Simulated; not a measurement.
# K2Yb2Si2S8, PBE: a self-consistent calculation at fixed positions

Program: an electronic-structure code (development build), plane waves with its own PAW datasets. The cell is a slab in vacuum. It was generated, and needn't be a real material.

## Input

Lengths are in Å, energies in eV and positions fractional. Keys for the starting density, mixing and convergence are left out.

```yaml
crystal:
  lattice:
    - [12.255455, 0.0, 0.0]
    - [-0.013399, 6.512695, 0.0]
    - [0.0, 0.0, 21.04023946]
  atoms:
    - { symbol: K, position: [0.185828, 0.190605, 0.5387344] }
    - { symbol: K, position: [0.452813, 0.729647, 0.59442908] }
    - { symbol: Yb, position: [0.473143, 0.190343, 0.42325831] }
    - { symbol: Yb, position: [0.748726, 0.693259, 0.49525969] }
    - { symbol: Si, position: [0.002403, 0.712766, 0.5825687] }
    - { symbol: Si, position: [0.614575, 0.212162, 0.55046983] }
    - { symbol: S, position: [0.940102, 0.456347, 0.53124059] }
    - { symbol: S, position: [0.686004, 0.962658, 0.5960122] }
    - { symbol: S, position: [0.929736, 0.977988, 0.51560107] }
    - { symbol: S, position: [0.295323, 0.430419, 0.4039878] }
    - { symbol: S, position: [0.447963, 0.197042, 0.54171858] }
    - { symbol: S, position: [0.153286, 0.726204, 0.57988192] }
    - { symbol: S, position: [0.542305, 0.786487, 0.4556444] }
    - { symbol: S, position: [0.674755, 0.239365, 0.4578455] }
kpoints:
  mp_grid: { grid: [2, 3, 1], shift: [0.5, 0.0, 0.0] }
magnetization:
  spin_polarized: false
scf:
  occupations: { method: methfessel_paxton, width: 0.2917 }
  lower_state_search: "off"
hamiltonian:
  pseudopotentials: { kind: paw }
  xc: pbe
efield:
  axis: 3
  dipole_correction: true
  amplitude: 0.064
basis:
  ecutwfc: 420
```

## Result

- Free energy: -39161.0115 eV per cell, -2797.2151 eV per atom (its zero depends on the PAW datasets)
- Energy extrapolated to zero smearing: -39161.0544 eV per cell
- Valence electrons: 122
- k-points at the start of the run: 3
- Spin: not polarised

Electrons near each atom are the smooth valence density's integral over a sphere (radii in Å: K 1.40, Yb 1.40, Si 1.40, S 1.32). The spheres may overlap, only waves up to 11 Å⁻¹ are summed, and the values aren't ionic charges.

| Atom | Electrons |
|---|---|
| K 1 | 7.80 |
| K 2 | 7.81 |
| Yb 3 | 22.06 |
| Yb 4 | 21.89 |
| Si 5 | 3.94 |
| Si 6 | 3.97 |
| S 7 | 5.28 |
| S 8 | 5.38 |
| S 9 | 5.12 |
| S 10 | 5.04 |
| S 11 | 5.52 |
| S 12 | 5.56 |
| S 13 | 5.18 |
| S 14 | 5.43 |

Long-wave Fourier components of the smooth valence density, as its integral over the cell times exp(-iG·r), in electrons:

| h k l | d, Å | Re | Im |
|---|---|---|---|
| 0 0 1 | 21.040 | -111 | 1.29 |
| 1 0 0 | 12.255 | -30.5 | 15.7 |
| 1 0 1 | 10.590 | 25.0 | -5.60 |
| 1 0 -1 | 10.590 | 27.2 | -28.1 |
| 0 0 2 | 10.520 | 83.8 | -1.49 |
| 1 0 2 | 7.982 | -13.9 | -0.27 |
| 1 0 -2 | 7.982 | -15.1 | 40.1 |
| 0 0 3 | 7.013 | -48.8 | 0.36 |
| 0 1 0 | 6.513 | 5.08 | -0.88 |
| 0 1 1 | 6.221 | -18.5 | 1.63 |
| 0 1 -1 | 6.221 | 9.98 | -1.29 |
| 2 0 0 | 6.128 | 5.79 | 0.51 |
| 1 0 3 | 6.087 | 1.56 | 1.63 |
| 1 0 -3 | 6.087 | -2.49 | -48.5 |

This state isn't known to be the ground state.
